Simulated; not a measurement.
# B4Ho2, PBE: a self-consistent calculation at fixed positions

Program: an electronic-structure code (development build), plane waves with its own PAW datasets. The cell is strained, with displaced atoms. It was generated, and needn't be a real material.

## Input

Lengths are in Å, energies in eV and positions fractional. Keys for the starting density, mixing and convergence are left out.

```yaml
crystal:
  lattice:
    - [4.928202, 2.815692, 0.014688]
    - [-1.639341, 2.809815, -0.000619]
    - [0.008894, 0.004305, 3.785854]
  atoms:
    - { symbol: B, position: [0.17214, 0.48225, 0.475649] }
    - { symbol: B, position: [0.693274, 0.989152, 0.468537] }
    - { symbol: B, position: [0.330328, 0.050564, 0.535286] }
    - { symbol: B, position: [0.843349, 0.452767, 0.497337] }
    - { symbol: Ho, position: [0.001778, 0.962112, 0.978685] }
    - { symbol: Ho, position: [0.489297, 0.483523, 0.990026] }
kpoints:
  mp_grid: { grid: [3, 6, 5], shift: [0.0, 0.5, 0.0] }
magnetization:
  spin_polarized: false
scf:
  occupations: { method: fermi_dirac }
  lower_state_search: "off"
hamiltonian:
  pseudopotentials: { kind: paw }
  xc: pbe
basis:
  ecutwfc: 420
```

## Result

- Free energy: -23259.6508 eV per cell, -3876.6085 eV per atom (its zero depends on the PAW datasets)
- Energy extrapolated to zero smearing: -23259.0734 eV per cell
- Valence electrons: 54
- k-points at the start of the run: 45
- Spin: not polarised

Electrons near each atom are the smooth valence density's integral over a sphere (radii in Å: B 1.15, Ho 1.40). The spheres may overlap, only waves up to 11 Å⁻¹ are summed, and the values aren't ionic charges.

| Atom | Electrons |
|---|---|
| B 1 | 3.08 |
| B 2 | 2.96 |
| B 3 | 3.01 |
| B 4 | 3.06 |
| Ho 5 | 19.27 |
| Ho 6 | 19.23 |

Long-wave Fourier components of the smooth valence density, as the integral over the cell of the density times exp(-iG·r), in electrons:

| h k l | d, Å | Re | Im |
|---|---|---|---|
| 1 0 0 | 5.676 | 0.52 | -1.40 |
| 0 0 1 | 3.786 | 23.6 | 2.81 |
| 0 1 0 | 3.253 | -0.33 | 0.79 |
| 1 0 1 | 3.157 | 0.10 | -0.33 |
| 1 0 -1 | 3.142 | -0.89 | -1.94 |
| 2 0 0 | 2.838 | 23.0 | 1.85 |
| 1 -1 0 | 2.833 | 23.6 | -3.33 |
| 1 1 0 | 2.811 | 22.8 | 5.27 |
| 0 1 -1 | 2.468 | -0.05 | 1.20 |
| 0 1 1 | 2.467 | -0.50 | 3.16 |
| 2 0 1 | 2.276 | 22.6 | 3.15 |
| 1 -1 1 | 2.272 | 23.1 | -1.11 |
| 1 -1 -1 | 2.265 | 21.4 | -5.33 |
| 2 0 -1 | 2.265 | 23.4 | -1.24 |

This state isn't known to be the ground state. Spin polarisation was switched off, and a magnetic state may lie much lower.
